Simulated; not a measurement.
# Sr2WMgO6, r2SCAN +U: a self-consistent calculation at fixed positions

Program: an electronic-structure code (development build), plane waves with its own PAW datasets. The cell is a crystal's, with a point defect. It was generated, and needn't be a real material. It carries a charge of +1 e.

## Input

Lengths are in Å, energies in eV and positions fractional. Keys for the starting density, mixing and convergence are left out.

```yaml
crystal:
  lattice:
    - [0.032095, 5.547251, -0.06296]
    - [5.597436, 0.031726, -0.081877]
    - [2.871076, 2.833624, -4.037766]
  atoms:
    - { symbol: Sr, position: [0.245059, 0.765295, 0.47965] }
    - { symbol: Sr, position: [0.7745, 0.247481, 0.480903] }
    - { symbol: W, position: [0.006075, 0.027738, 0.995376] }
    - { symbol: Mg, position: [0.503272, 0.506667, 0.997741] }
    - { symbol: O, position: [0.257678, 0.216119, 0.525656] }
    - { symbol: O, position: [0.732985, 0.776731, 0.498883] }
    - { symbol: O, position: [0.204252, 0.249936, 0.005825] }
    - { symbol: O, position: [0.743321, 0.710391, 0.021258] }
    - { symbol: O, position: [0.261968, 0.77748, 0.980504] }
    - { symbol: O, position: [0.713598, 0.211511, 0.015937] }
kpoints:
  mp_grid: { grid: [4, 4, 5], shift: [0.5, 0.0, 0.0] }
magnetization:
  spin_polarized: false
scf:
  occupations: { method: fermi_dirac }
  lower_state_search: "off"
hamiltonian:
  pseudopotentials: { kind: paw }
  xc: r2scan
  hubbard:
    projectors: all-electron-ortho-atomic
    sites: [{ species: W, l: d, u: 1.52, j: 0.76 }]
total_charge: 1
basis:
  ecutwfc: 500
```

## Result

- Free energy: -22866.8740 eV per cell, -2286.6874 eV per atom (its zero depends on the PAW datasets)
- Energy extrapolated to zero smearing: -22866.7884 eV per cell
- Valence electrons: 79
- k-points at the start of the run: 40
- Spin: not polarised

Electrons near each atom are the smooth valence density's integral over a sphere (radii in Å: Sr 1.40, W 1.40, Mg 1.40, O 0.95). The spheres may overlap, only waves up to 11 Å⁻¹ are summed, and the values aren't ionic charges.

| Atom | Electrons |
|---|---|
| Sr 1 | 7.99 |
| Sr 2 | 8.01 |
| W 3 | 13.60 |
| Mg 4 | 10.10 |
| O 5 | 5.74 |
| O 6 | 5.71 |
| O 7 | 5.91 |
| O 8 | 5.63 |
| O 9 | 5.69 |
| O 10 | 5.77 |

Eigenvalues of the Hubbard occupation matrices (for one spin):

- W 3 5d: 0.35 0.35 0.35 0.39 0.40

Long-wave Fourier components of the smooth valence density, as the integral over the cell of the density times exp(-iG·r), in electrons:

| h k l | d, Å | Re | Im |
|---|---|---|---|
| 0 1 1 | 4.634 | -0.04 | -1.14 |
| 1 0 1 | 4.592 | 3.52 | -0.06 |
| 0 1 0 | 4.511 | 5.16 | -1.33 |
| 1 0 0 | 4.497 | 1.65 | -0.09 |
| 0 0 1 | 3.963 | 15.2 | -1.10 |
| 1 1 1 | 3.961 | 14.9 | -3.48 |
| 1 -1 0 | 3.917 | 14.5 | 1.68 |
| 1 1 2 | 2.854 | 13.5 | 0.98 |
| 0 2 1 | 2.798 | 13.3 | -4.56 |
| 1 -1 -1 | 2.792 | 13.0 | -0.42 |
| 1 -1 1 | 2.780 | 13.3 | 1.95 |
| 2 0 1 | 2.773 | 13.7 | -4.06 |
| 1 1 0 | 2.752 | 12.7 | -4.68 |
| 1 2 2 | 2.417 | 0.45 | -0.69 |

This state isn't known to be the ground state.
